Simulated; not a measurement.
# ONa2, PBE: a self-consistent calculation at fixed positions

Program: an electronic-structure code (development build), plane waves with its own PAW datasets. The cell is strained, with displaced atoms. It was generated, and needn't be a real material.

## Input

Lengths are in Å, energies in eV and positions fractional. Keys for the starting density, mixing and convergence are left out.

```yaml
crystal:
  lattice:
    - [-0.008381, 2.731327, 2.69843]
    - [2.746392, -0.003033, 2.693081]
    - [2.744556, 2.724142, -0.001196]
  atoms:
    - { symbol: O, position: [0.998141, 0.958822, 0.029408] }
    - { symbol: Na, position: [0.268035, 0.235964, 0.316666] }
    - { symbol: Na, position: [0.813679, 0.748779, 0.735894] }
kpoints:
  mp_grid: { grid: [6, 6, 6], shift: [0.5, 0.5, 0.5] }
magnetization:
  spin_polarized: false
scf:
  occupations: { method: fermi_dirac }
  lower_state_search: "off"
hamiltonian:
  pseudopotentials: { kind: paw }
  xc: pbe
basis:
  ecutwfc: 420
```

## Result

- Free energy: -3541.1579 eV per cell, -1180.3860 eV per atom (its zero depends on the PAW datasets)
- Energy extrapolated to zero smearing: -3541.1579 eV per cell
- Valence electrons: 24
- k-points at the start of the run: 108
- Spin: not polarised

Electrons near each atom are the smooth valence density's integral over a sphere (radii in Å: O 0.95, Na 1.40). The spheres may overlap, only waves up to 11 Å⁻¹ are summed, and the values aren't ionic charges.

| Atom | Electrons |
|---|---|
| O 1 | 5.62 |
| Na 2 | 8.56 |
| Na 3 | 8.58 |

Long-wave Fourier components of the smooth valence density, as the integral over the cell of the density times exp(-iG·r), in electrons:

| h k l | d, Å | Re | Im |
|---|---|---|---|
| 1 0 0 | 3.154 | 6.72 | -0.43 |
| 0 1 0 | 3.146 | 5.22 | 1.27 |
| 0 0 1 | 3.143 | 1.39 | -0.33 |
| 1 1 1 | 3.142 | 5.70 | 0.07 |
| 0 1 1 | 2.750 | -8.18 | 1.78 |
| 1 0 1 | 2.729 | -7.41 | 4.47 |
| 1 1 0 | 2.696 | -8.19 | 3.72 |
| 1 -1 0 | 1.941 | 12.6 | -3.80 |
| 1 1 2 | 1.933 | 11.2 | -5.32 |
| 1 0 -1 | 1.927 | 12.2 | -0.33 |
| 1 2 1 | 1.923 | 12.4 | -2.36 |
| 2 1 1 | 1.920 | 11.1 | -5.80 |
| 0 1 -1 | 1.917 | 12.1 | 3.27 |
| 1 -1 -1 | 1.657 | -1.00 | 0.31 |

This state isn't known to be the ground state.
